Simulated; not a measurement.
# Pr2Cr2Ge6H, r2SCAN: a self-consistent calculation at fixed positions

Program: an electronic-structure code (development build), plane waves with its own PAW datasets. The cell is a crystal's, with a point defect. It was generated, and needn't be a real material.

## Input

Lengths are in Å, energies in eV and positions fractional. Keys for the starting density, mixing and convergence are left out.

```yaml
crystal:
  lattice:
    - [3.172344, 5.34532, 0.004972]
    - [-3.097132, 5.301896, 0.039754]
    - [-0.032303, 0.023982, 5.773791]
  atoms:
    - { symbol: Pr, position: [0.3504, 0.352631, 0.742412] }
    - { symbol: Pr, position: [0.658183, 0.668771, 0.271914] }
    - { symbol: Cr, position: [0.971664, 0.997531, 0.004201] }
    - { symbol: Cr, position: [0.007018, 0.9891, 0.511954] }
    - { symbol: Ge, position: [0.186743, 0.210715, 0.237287] }
    - { symbol: Ge, position: [0.821195, 0.354523, 0.700448] }
    - { symbol: Ge, position: [0.575029, 0.216247, 0.278467] }
    - { symbol: Ge, position: [0.820524, 0.806932, 0.739162] }
    - { symbol: Ge, position: [0.163981, 0.632261, 0.229759] }
    - { symbol: Ge, position: [0.379168, 0.785393, 0.745955] }
    - { symbol: H, position: [0.7598, 0.911517, 0.992364] }
kpoints:
  mp_grid: { grid: [4, 4, 3], shift: [0.0, 0.5, 0.5] }
magnetization:
  spin_polarized: false
scf:
  occupations: { method: cold, width: 0.0603 }
  lower_state_search: standard
hamiltonian:
  pseudopotentials: { kind: paw }
  xc: r2scan
basis:
  ecutwfc: 500
```

## Result

- Free energy: -46494.7373 eV per cell, -4226.7943 eV per atom (its zero depends on the PAW datasets)
- Energy extrapolated to zero smearing: -46494.7340 eV per cell
- Valence electrons: 139
- k-points at the start of the run: 24
- Spin: not polarised

Electrons near each atom are the smooth valence density's integral over a sphere (radii in Å: Pr 1.40, Cr 1.40, Ge 1.40, H 0.66). The spheres may overlap, only waves up to 11 Å⁻¹ are summed, and the values aren't ionic charges.

| Atom | Electrons |
|---|---|
| Pr 1 | 10.48 |
| Pr 2 | 10.44 |
| Cr 3 | 13.66 |
| Cr 4 | 13.67 |
| Ge 5 | 13.09 |
| Ge 6 | 13.16 |
| Ge 7 | 13.15 |
| Ge 8 | 13.32 |
| Ge 9 | 13.21 |
| Ge 10 | 13.07 |
| H 11 | 0.77 |

Long-wave Fourier components of the smooth valence density, as its integral over the cell times exp(-iG·r), in electrons:

| h k l | d, Å | Re | Im |
|---|---|---|---|
| 0 0 1 | 5.773 | -5.62 | 0.48 |
| 1 0 0 | 5.435 | 15.1 | 0.19 |
| 0 1 0 | 5.369 | 11.4 | 1.09 |
| 1 1 0 | 5.323 | 16.7 | 7.64 |
| 1 0 -1 | 3.968 | 15.9 | -5.08 |
| 0 1 1 | 3.959 | -11.4 | 4.92 |
| 1 0 1 | 3.947 | -12.0 | -2.68 |
| 1 1 1 | 3.930 | 9.54 | 12.3 |
| 0 1 -1 | 3.905 | 15.4 | 1.05 |
| 1 1 -1 | 3.897 | -13.3 | -2.75 |
| 1 -1 0 | 3.134 | 17.0 | -0.18 |
| 2 1 0 | 3.107 | 14.6 | 1.44 |
| 1 2 0 | 3.070 | 13.2 | 3.80 |
| 0 0 2 | 2.887 | -45.3 | -8.82 |

This state isn't known to be the ground state.
